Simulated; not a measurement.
# FeSnAg2S4, r2SCAN: a self-consistent calculation at fixed positions

Program: an electronic-structure code (development build), plane waves with its own PAW datasets. The cell matches entry 1008963 of the Crystallography Open Database, at 0.988 times its volume per atom.

## Input

Lengths are in Å, energies in eV and positions fractional. Keys for the starting density, mixing and convergence are left out.

```yaml
crystal:
  lattice:
    - [-2.85801604, 2.85801604, 5.45711774]
    - [2.85801604, -2.85801604, 5.45711774]
    - [2.85801604, 2.85801604, -5.45711774]
  atoms:
    - { symbol: Fe, position: [0.0, 0.0, 0.0] }
    - { symbol: Sn, position: [0.5, 0.5, 0.0] }
    - { symbol: Ag, position: [0.25, 0.75, 0.5] }
    - { symbol: Ag, position: [0.75, 0.25, 0.5] }
    - { symbol: S, position: [0.377, 0.377, 0.49] }
    - { symbol: S, position: [0.623, 0.113, 0.0] }
    - { symbol: S, position: [0.887, 0.887, 0.51] }
    - { symbol: S, position: [0.113, 0.623, 0.0] }
kpoints:
  mp_grid: { grid: [4, 4, 5], shift: [0.0, 0.0, 0.5] }
magnetization:
  spin_polarized: true
scf:
  occupations: { method: fermi_dirac, width: 0.0119 }
hamiltonian:
  pseudopotentials: { kind: paw }
  xc: r2scan
basis:
  ecutwfc: 500
```

## Result

- Free energy: -29357.9357 eV per cell, -3669.7420 eV per atom (its zero depends on the PAW datasets)
- Energy extrapolated to zero smearing: -29357.9357 eV per cell
- Valence electrons: 92
- k-points at the start of the run: 27
- Spin: collinear
- Total spin moment of the cell: about 4.0 μB

Electrons near each atom are the smooth valence density's integral over a sphere (radii in Å: Fe 1.40, Sn 1.40, Ag 1.40, S 1.32). The spheres may overlap, only waves up to 11 Å⁻¹ are summed, and the values aren't ionic charges. The spin moments are the program's own, from other spheres that don't overlap.

| Atom | Electrons | Spin moment, μB |
|---|---|---|
| Fe 1 | 15.10 | 3.42 |
| Sn 2 | 12.17 | -0.01 |
| Ag 3 | 18.32 | 0.04 |
| Ag 4 | 18.32 | 0.04 |
| S 5 | 5.45 | 0.05 |
| S 6 | 5.45 | 0.05 |
| S 7 | 5.45 | 0.05 |
| S 8 | 5.45 | 0.05 |

Long-wave Fourier components of the smooth valence density, as its integral over the cell times exp(-iG·r), in electrons:

| h k l | d, Å | Re | Im |
|---|---|---|---|
| 1 1 -1 | 5.457 | -9.28 | 0.00 |
| 0 1 0 | 5.064 | 3.19 | 0.00 |
| 0 1 -1 | 5.064 | 3.19 | 0.00 |
| 1 0 0 | 5.064 | 3.19 | 0.00 |
| 1 0 -1 | 5.064 | 3.19 | 0.00 |
| 0 0 1 | 4.042 | -7.18 | 0.00 |
| 1 -1 0 | 4.042 | -7.18 | 0.00 |
| 2 0 -1 | 3.248 | 47.0 | -11.9 |
| 0 2 -1 | 3.248 | 47.0 | -11.9 |
| 1 1 0 | 3.248 | 47.0 | 11.9 |
| 1 1 -2 | 3.248 | 47.0 | 11.9 |
| 1 2 -2 | 3.069 | 2.96 | 0.00 |
| 1 2 -1 | 3.069 | 2.96 | 0.00 |
| 2 1 -2 | 3.069 | 2.96 | 0.00 |

This state isn't known to be the ground state.
